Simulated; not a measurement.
# B2La5N6, r2SCAN: a self-consistent calculation at fixed positions

Program: an electronic-structure code (development build), plane waves with its own PAW datasets. The cell is strained, with displaced atoms. It was generated, and needn't be a real material.

## Input

Lengths are in Å, energies in eV and positions fractional. Keys for the starting density, mixing and convergence are left out.

```yaml
crystal:
  lattice:
    - [0.102712, 3.596654, 0.011268]
    - [6.146484, -1.622815, -0.121848]
    - [2.633444, 0.043285, -8.751506]
  atoms:
    - { symbol: B, position: [0.945933, 0.884715, 0.589841] }
    - { symbol: B, position: [0.048205, 0.110926, 0.420346] }
    - { symbol: La, position: [0.36521, 0.756701, 0.377729] }
    - { symbol: La, position: [0.619355, 0.250914, 0.627105] }
    - { symbol: La, position: [0.301422, 0.630107, 0.815939] }
    - { symbol: La, position: [0.661205, 0.372556, 0.190044] }
    - { symbol: "N", position: [0.022479, 0.050083, 0.262435] }
    - { symbol: "N", position: [0.971205, 0.946014, 0.743631] }
    - { symbol: "N", position: [0.338305, 0.702042, 0.08761] }
    - { symbol: "N", position: [0.659236, 0.31283, 0.923054] }
    - { symbol: La, position: [0.004536, 0.99748, 0.008197] }
    - { symbol: "N", position: [0.166889, 0.347543, 0.418123] }
    - { symbol: "N", position: [0.828948, 0.656803, 0.583129] }
kpoints:
  mp_grid: { grid: [5, 3, 2], shift: [0.0, 0.0, 0.0] }
magnetization:
  spin_polarized: false
scf:
  occupations: { method: gaussian, width: 0.0177 }
  lower_state_search: "off"
hamiltonian:
  pseudopotentials: { kind: paw }
  xc: r2scan
basis:
  ecutwfc: 500
```

## Result

- Free energy: -33964.4086 eV per cell, -2612.6468 eV per atom (its zero depends on the PAW datasets)
- Energy extrapolated to zero smearing: -33964.4083 eV per cell
- Valence electrons: 91
- k-points at the start of the run: 16
- Spin: not polarised

Electrons near each atom are the smooth valence density's integral over a sphere (radii in Å: B 1.15, La 1.40, N 1.02). The spheres may overlap, only waves up to 11 Å⁻¹ are summed, and the values aren't ionic charges.

| Atom | Electrons |
|---|---|
| B 1 | 3.98 |
| B 2 | 3.83 |
| La 3 | 8.36 |
| La 4 | 8.33 |
| La 5 | 8.29 |
| La 6 | 8.28 |
| N 7 | 5.03 |
| N 8 | 5.03 |
| N 9 | 4.80 |
| N 10 | 4.78 |
| La 11 | 8.37 |
| N 12 | 5.10 |
| N 13 | 5.14 |

Long-wave Fourier components of the smooth valence density, as the integral over the cell of the density times exp(-iG·r), in electrons:

| h k l | d, Å | Re | Im |
|---|---|---|---|
| 0 0 1 | 8.700 | -1.77 | -0.52 |
| 0 1 0 | 5.894 | 1.30 | 0.61 |
| 0 1 1 | 5.768 | -1.70 | -0.36 |
| 0 0 2 | 4.350 | -0.13 | -0.46 |
| 0 1 -1 | 4.306 | 4.38 | 0.59 |
| 0 1 2 | 4.161 | -1.54 | -0.56 |
| 1 0 0 | 3.492 | 4.16 | -0.77 |
| 1 -1 0 | 3.383 | 3.48 | -1.29 |
| 1 0 1 | 3.338 | -7.11 | 0.42 |
| 1 -1 -1 | 3.260 | -6.43 | 0.05 |
| 1 0 -1 | 3.151 | 3.18 | -0.61 |
| 0 2 1 | 3.094 | 10.1 | -0.02 |
| 0 1 -2 | 3.079 | -0.67 | 0.32 |
| 1 -1 1 | 3.057 | 2.79 | -0.77 |

This state isn't known to be the ground state.
